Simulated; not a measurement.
# TaSe6CuP2, PBEsol: a self-consistent calculation at fixed positions

Program: an electronic-structure code (development build), plane waves with its own PAW datasets. The cell is a known structure type with other elements put in, then strained and with its atoms displaced. It was generated, and needn't be a real material.

## Input

Lengths are in Å, energies in eV and positions fractional. Keys for the starting density, mixing and convergence are left out.

```yaml
crystal:
  lattice:
    - [6.319234, 0.032801, -0.034737]
    - [3.13111, -5.432918, -0.095039]
    - [2.050353, -0.083756, -6.66825]
  atoms:
    - { symbol: Ta, position: [0.331848, 0.342654, 0.982253] }
    - { symbol: Se, position: [0.387967, 0.65744, 0.729354] }
    - { symbol: Se, position: [0.98729, 0.63732, 0.237038] }
    - { symbol: Cu, position: [0.66381, 0.666632, 0.017718] }
    - { symbol: Se, position: [0.732155, 0.022402, 0.77553] }
    - { symbol: Se, position: [0.235555, 0.02239, 0.253646] }
    - { symbol: P, position: [0.05724, 0.023564, 0.831246] }
    - { symbol: P, position: [0.92609, 0.020679, 0.138139] }
    - { symbol: Se, position: [0.598028, 0.306257, 0.259619] }
    - { symbol: Se, position: [0.099203, 0.356352, 0.757636] }
kpoints:
  mp_grid: { grid: [4, 4, 3], shift: [0.5, 0.5, 0.5] }
magnetization:
  spin_polarized: false
scf:
  occupations: { method: fermi_dirac }
  lower_state_search: "off"
hamiltonian:
  pseudopotentials: { kind: paw }
  xc: pbesol
basis:
  ecutwfc: 420
```

## Result

- Free energy: -50420.8965 eV per cell, -5042.0897 eV per atom (its zero depends on the PAW datasets)
- Energy extrapolated to zero smearing: -50420.8066 eV per cell
- Valence electrons: 138
- k-points at the start of the run: 24
- Spin: not polarised

Electrons near each atom are the smooth valence density's integral over a sphere (radii in Å: Ta 1.40, Se 1.40, Cu 1.40, P 1.39). The spheres may overlap, only waves up to 11 Å⁻¹ are summed, and the values aren't ionic charges.

| Atom | Electrons |
|---|---|
| Ta 1 | 11.37 |
| Se 2 | 15.12 |
| Se 3 | 15.14 |
| Cu 4 | 18.15 |
| Se 5 | 15.19 |
| Se 6 | 14.99 |
| P 7 | 5.24 |
| P 8 | 5.43 |
| Se 9 | 15.27 |
| Se 10 | 15.24 |

Long-wave Fourier components of the smooth valence density, as its integral over the cell times exp(-iG·r), in electrons:

| h k l | d, Å | Re | Im |
|---|---|---|---|
| 0 0 1 | 6.655 | 34.3 | -0.57 |
| 0 1 0 | 5.447 | -9.85 | -0.18 |
| 1 0 0 | 5.317 | -4.56 | -1.70 |
| 1 1 0 | 5.235 | -5.40 | 3.22 |
| 1 1 1 | 4.802 | -15.5 | -3.24 |
| 1 0 1 | 4.777 | -3.38 | 5.69 |
| 0 1 1 | 4.275 | -8.38 | 3.94 |
| 0 1 -1 | 4.158 | -7.54 | 7.39 |
| 1 0 -1 | 3.724 | -9.19 | 12.5 |
| 1 1 -1 | 3.657 | -9.21 | -3.88 |
| 0 0 2 | 3.327 | -47.3 | -0.14 |
| 1 1 2 | 3.238 | -18.2 | -14.6 |
| 1 0 2 | 3.204 | -13.9 | 14.2 |
| 1 -1 0 | 3.136 | 13.4 | 3.78 |

This state isn't known to be the ground state.
